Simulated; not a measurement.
# Co2RbO6Na7, RPBE: a self-consistent calculation at fixed positions

Program: an electronic-structure code (development build), plane waves with its own PAW datasets. The cell is strained, with displaced atoms. It was generated, and needn't be a real material.

## Input

Lengths are in Å, energies in eV and positions fractional. Keys for the starting density, mixing and convergence are left out.

```yaml
crystal:
  lattice:
    - [0.020813, 4.298369, 0.019137]
    - [5.384497, -2.12339, -0.019747]
    - [0.213659, -0.045947, -10.560823]
  atoms:
    - { symbol: Co, position: [0.601137, 0.157462, 0.770983] }
    - { symbol: Co, position: [0.427833, 0.853869, 0.238983] }
    - { symbol: Rb, position: [0.005164, 0.99333, 0.991093] }
    - { symbol: O, position: [0.679234, 0.349889, 0.609865] }
    - { symbol: O, position: [0.358951, 0.657426, 0.401038] }
    - { symbol: O, position: [0.304053, 0.624269, 0.103823] }
    - { symbol: O, position: [0.691953, 0.362451, 0.883311] }
    - { symbol: Na, position: [0.265422, 0.522564, 0.897773] }
    - { symbol: Na, position: [0.696632, 0.452954, 0.093321] }
    - { symbol: Na, position: [0.524128, 0.028829, 0.504094] }
    - { symbol: Na, position: [0.882744, 0.729642, 0.711148] }
    - { symbol: Na, position: [0.130009, 0.289799, 0.28118] }
    - { symbol: O, position: [0.430583, 0.833097, 0.724349] }
    - { symbol: O, position: [0.606034, 0.187994, 0.278689] }
    - { symbol: Na, position: [0.214403, 0.466247, 0.590261] }
    - { symbol: Na, position: [0.798888, 0.544745, 0.393534] }
kpoints:
  mp_grid: { grid: [5, 4, 2], shift: [0.5, 0.5, 0.5] }
magnetization:
  spin_polarized: false
scf:
  occupations: { method: fermi_dirac }
  lower_state_search: "off"
hamiltonian:
  pseudopotentials: { kind: paw }
  xc: rpbe
basis:
  ecutwfc: 420
```

## Result

- Free energy: -27375.9951 eV per cell, -1710.9997 eV per atom (its zero depends on the PAW datasets)
- Energy extrapolated to zero smearing: -27375.7040 eV per cell
- Valence electrons: 142
- k-points at the start of the run: 20
- Spin: not polarised

Electrons near each atom are the smooth valence density's integral over a sphere (radii in Å: Co 1.39, Rb 1.40, O 0.95, Na 1.40). The spheres may overlap, only waves up to 11 Å⁻¹ are summed, and the values aren't ionic charges.

| Atom | Electrons |
|---|---|
| Co 1 | 17.80 |
| Co 2 | 16.92 |
| Rb 3 | 7.50 |
| O 4 | 5.62 |
| O 5 | 5.61 |
| O 6 | 5.61 |
| O 7 | 5.76 |
| Na 8 | 8.48 |
| Na 9 | 8.47 |
| Na 10 | 8.53 |
| Na 11 | 8.52 |
| Na 12 | 8.54 |
| O 13 | 5.65 |
| O 14 | 5.64 |
| Na 15 | 8.55 |
| Na 16 | 8.54 |

Long-wave Fourier components of the smooth valence density, as its integral over the cell times exp(-iG·r), in electrons:

| h k l | d, Å | Re | Im |
|---|---|---|---|
| 0 0 1 | 10.560 | -3.16 | 0.84 |
| 0 1 0 | 5.393 | -10.9 | -2.69 |
| 0 0 2 | 5.280 | -24.9 | 2.45 |
| 0 1 1 | 4.847 | 10.1 | -0.06 |
| 0 1 -1 | 4.761 | -11.3 | -2.00 |
| 1 0 0 | 4.006 | -32.7 | 3.77 |
| 1 -1 0 | 3.979 | -37.5 | 2.02 |
| 0 1 2 | 3.816 | -10.8 | 0.43 |
| 1 0 -1 | 3.746 | 19.5 | -3.07 |
| 1 0 1 | 3.746 | -8.44 | 0.72 |
| 1 -1 -1 | 3.744 | -2.48 | 0.27 |
| 0 1 -2 | 3.732 | -23.9 | -0.34 |
| 1 -1 1 | 3.704 | 21.5 | -2.15 |
| 0 0 3 | 3.520 | 2.71 | 1.89 |

This state isn't known to be the ground state.
